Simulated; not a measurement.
# Si2B2, HSE06: a self-consistent calculation at fixed positions

Program: an electronic-structure code (development build), plane waves with its own PAW datasets. The cell is a known structure type with other elements put in, at an estimated volume. It was generated, and needn't be a real material.

## Input

Lengths are in Å, energies in eV and positions fractional. Keys for the starting density, mixing and convergence are left out.

```yaml
crystal:
  lattice:
    - [1.532656, 2.654634, 0.0]
    - [-1.532656, 2.654634, 0.0]
    - [0.0, 0.0, 5.030461]
  atoms:
    - { symbol: Si, position: [0.66667, 0.66666, 0.0] }
    - { symbol: Si, position: [0.33334, 0.33333, 0.5] }
    - { symbol: B, position: [0.66667, 0.66666, 0.375] }
    - { symbol: B, position: [0.33334, 0.33333, 0.875] }
kpoints:
  mp_grid: { grid: [5, 5, 2], shift: [0, 0, 0] }
magnetization:
  spin_polarized: false
scf:
  occupations: { method: fermi_dirac }
hamiltonian:
  pseudopotentials: { kind: paw }
  xc: hse06
basis:
  ecutwfc: 420
```

## Result

The hybrid ran on the mesh above. Its free energy and density were then corrected to a 7×7×4 mesh, by adding the change that a PBE run showed between the two meshes.

- Free energy: -1581.1620 eV per cell, -395.2905 eV per atom (its zero depends on the PAW datasets)
- Valence electrons: 14
- k-points at the start of the run: 10
- Spin: not polarised

Electrons near each atom are the smooth valence density's integral over a sphere (radii in Å: Si 1.40, B 1.15). The spheres may overlap, only waves up to 11 Å⁻¹ are summed, and the values aren't ionic charges.

| Atom | Electrons |
|---|---|
| Si 1 | 4.44 |
| Si 2 | 4.44 |
| B 3 | 3.56 |
| B 4 | 3.56 |

Long-wave Fourier components of the smooth valence density, as its integral over the cell times exp(-iG·r), in electrons:

| h k l | d, Å | Re | Im |
|---|---|---|---|
| 0 1 0 | 2.655 | -2.00 | 0.00 |
| 1 0 0 | 2.655 | -2.00 | 0.00 |
| 1 1 0 | 2.655 | -2.00 | 0.00 |
| 0 0 2 | 2.515 | 1.13 | 2.28 |
| 0 1 1 | 2.348 | 1.18 | -0.49 |
| 0 1 -1 | 2.348 | -1.18 | -0.49 |
| 1 0 1 | 2.348 | 1.18 | -0.49 |
| 1 0 -1 | 2.348 | -1.18 | -0.49 |
| 1 1 1 | 2.348 | -1.18 | 0.49 |
| 1 1 -1 | 2.348 | 1.18 | 0.49 |
| 0 1 2 | 1.826 | 0.03 | -0.33 |
| 0 1 -2 | 1.826 | 0.03 | 0.33 |
| 1 0 2 | 1.826 | 0.03 | -0.33 |
| 1 0 -2 | 1.826 | 0.03 | 0.33 |

This state isn't known to be the ground state.
